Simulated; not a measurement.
# Cu4As2, revPBE: a self-consistent calculation at fixed positions

Program: an electronic-structure code (development build), plane waves with its own PAW datasets. The cell is a known structure type with other elements put in, at an estimated volume. It was generated, and needn't be a real material.

## Input

Lengths are in Å, energies in eV and positions fractional. Keys for the starting density, mixing and convergence are left out.

```yaml
crystal:
  lattice:
    - [0.0, 3.551279, 3.551279]
    - [3.551279, 0.0, 3.551279]
    - [3.551279, 3.551279, 0.0]
  atoms:
    - { symbol: Cu, position: [0.625, 0.625, 0.625] }
    - { symbol: Cu, position: [0.125, 0.625, 0.625] }
    - { symbol: Cu, position: [0.625, 0.625, 0.125] }
    - { symbol: Cu, position: [0.625, 0.125, 0.625] }
    - { symbol: As, position: [0.0, 0.0, 0.0] }
    - { symbol: As, position: [0.25, 0.25, 0.25] }
kpoints:
  mp_grid: { grid: [5, 5, 5], shift: [0.0, 0.0, 0.0] }
magnetization:
  spin_polarized: false
scf:
  occupations: { method: cold, width: 0.0157 }
  lower_state_search: "off"
hamiltonian:
  pseudopotentials: { kind: paw }
  xc: revpbe
basis:
  ecutwfc: 420
```

## Result

- Free energy: -36234.8852 eV per cell, -6039.1475 eV per atom (its zero depends on the PAW datasets)
- Energy extrapolated to zero smearing: -36234.8851 eV per cell
- Valence electrons: 106
- k-points at the start of the run: 10
- Spin: not polarised

Electrons near each atom are the smooth valence density's integral over a sphere (radii in Å: Cu 1.40, As 1.40). The spheres may overlap, only waves up to 11 Å⁻¹ are summed, and the values aren't ionic charges.

| Atom | Electrons |
|---|---|
| Cu 1 | 18.57 |
| Cu 2 | 18.57 |
| Cu 3 | 18.57 |
| Cu 4 | 18.57 |
| As 5 | 13.57 |
| As 6 | 13.57 |

Long-wave Fourier components of the smooth valence density, as its integral over the cell times exp(-iG·r), in electrons:

| h k l | d, Å | Re | Im |
|---|---|---|---|
| 0 0 1 | 4.101 | -11.3 | 11.3 |
| 0 1 0 | 4.101 | -11.3 | 11.3 |
| 1 0 0 | 4.101 | -11.3 | 11.3 |
| 1 1 1 | 4.101 | -11.3 | -11.3 |
| 0 1 -1 | 2.511 | 17.6 | 0.00 |
| 1 0 -1 | 2.511 | 17.6 | 0.00 |
| 1 1 2 | 2.511 | 17.6 | 0.00 |
| 1 2 1 | 2.511 | 17.6 | 0.00 |
| 1 -1 0 | 2.511 | 17.6 | 0.00 |
| 2 1 1 | 2.511 | 17.6 | 0.00 |
| 0 1 2 | 2.142 | 24.5 | 24.5 |
| 0 2 1 | 2.142 | 24.5 | 24.5 |
| 1 0 2 | 2.142 | 24.5 | 24.5 |
| 1 1 -1 | 2.142 | 24.5 | -24.5 |

This state isn't known to be the ground state.
